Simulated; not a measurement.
# TbOCo3, r2SCAN: a self-consistent calculation at fixed positions

Program: an electronic-structure code (development build), plane waves with its own PAW datasets. The cell is a known structure type with other elements put in, at an estimated volume. It was generated, and needn't be a real material.

## Input

Lengths are in Å, energies in eV and positions fractional. Keys for the starting density, mixing and convergence are left out.

```yaml
crystal:
  lattice:
    - [4.23875143, 0.0, 0.0]
    - [0.0, 4.23875143, 0.0]
    - [0.0, 0.0, 4.23875143]
  atoms:
    - { symbol: Tb, position: [0.0, 0.0, 0.0] }
    - { symbol: O, position: [0.5, 0.5, 0.5] }
    - { symbol: Co, position: [0.0, 0.5, 0.5] }
    - { symbol: Co, position: [0.5, 0.0, 0.5] }
    - { symbol: Co, position: [0.5, 0.5, 0.0] }
kpoints:
  mp_grid: { grid: [4, 4, 4], shift: [0.5, 0.5, 0.5] }
magnetization:
  spin_polarized: false
scf:
  occupations: { method: fermi_dirac, width: 0.0208 }
  lower_state_search: standard
hamiltonian:
  pseudopotentials: { kind: paw }
  xc: r2scan
basis:
  ecutwfc: 500
```

## Result

- Free energy: -25910.4755 eV per cell, -5182.0951 eV per atom (its zero depends on the PAW datasets)
- Energy extrapolated to zero smearing: -25910.4686 eV per cell
- Valence electrons: 76
- k-points at the start of the run: 32 (the crystal's symmetry wasn't imposed)
- Spin: not polarised

Electrons near each atom are the smooth valence density's integral over a sphere (radii in Å: Tb 1.40, O 0.95, Co 1.39). The spheres may overlap, only waves up to 11 Å⁻¹ are summed, and the values aren't ionic charges.

| Atom | Electrons |
|---|---|
| Tb 1 | 16.71 |
| O 2 | 5.60 |
| Co 3 | 16.40 |
| Co 4 | 16.40 |
| Co 5 | 16.40 |

Long-wave Fourier components of the smooth valence density, as its integral over the cell times exp(-iG·r), in electrons:

| h k l | d, Å | Re | Im |
|---|---|---|---|
| 0 0 1 | 4.239 | -5.15 | 0.00 |
| 0 1 0 | 4.239 | -5.15 | 0.00 |
| 1 0 0 | 4.239 | -5.15 | 0.00 |
| 0 1 1 | 2.997 | 3.19 | 0.00 |
| 0 1 -1 | 2.997 | 3.19 | 0.00 |
| 1 0 1 | 2.997 | 3.19 | 0.00 |
| 1 0 -1 | 2.997 | 3.19 | 0.00 |
| 1 1 0 | 2.997 | 3.19 | 0.00 |
| 1 -1 0 | 2.997 | 3.19 | 0.00 |
| 1 1 1 | 2.447 | 39.4 | 0.00 |
| 1 1 -1 | 2.447 | 39.4 | 0.00 |
| 1 -1 1 | 2.447 | 39.4 | 0.00 |
| 1 -1 -1 | 2.447 | 39.4 | 0.00 |
| 0 0 2 | 2.119 | 41.8 | 0.00 |

This state isn't known to be the ground state.
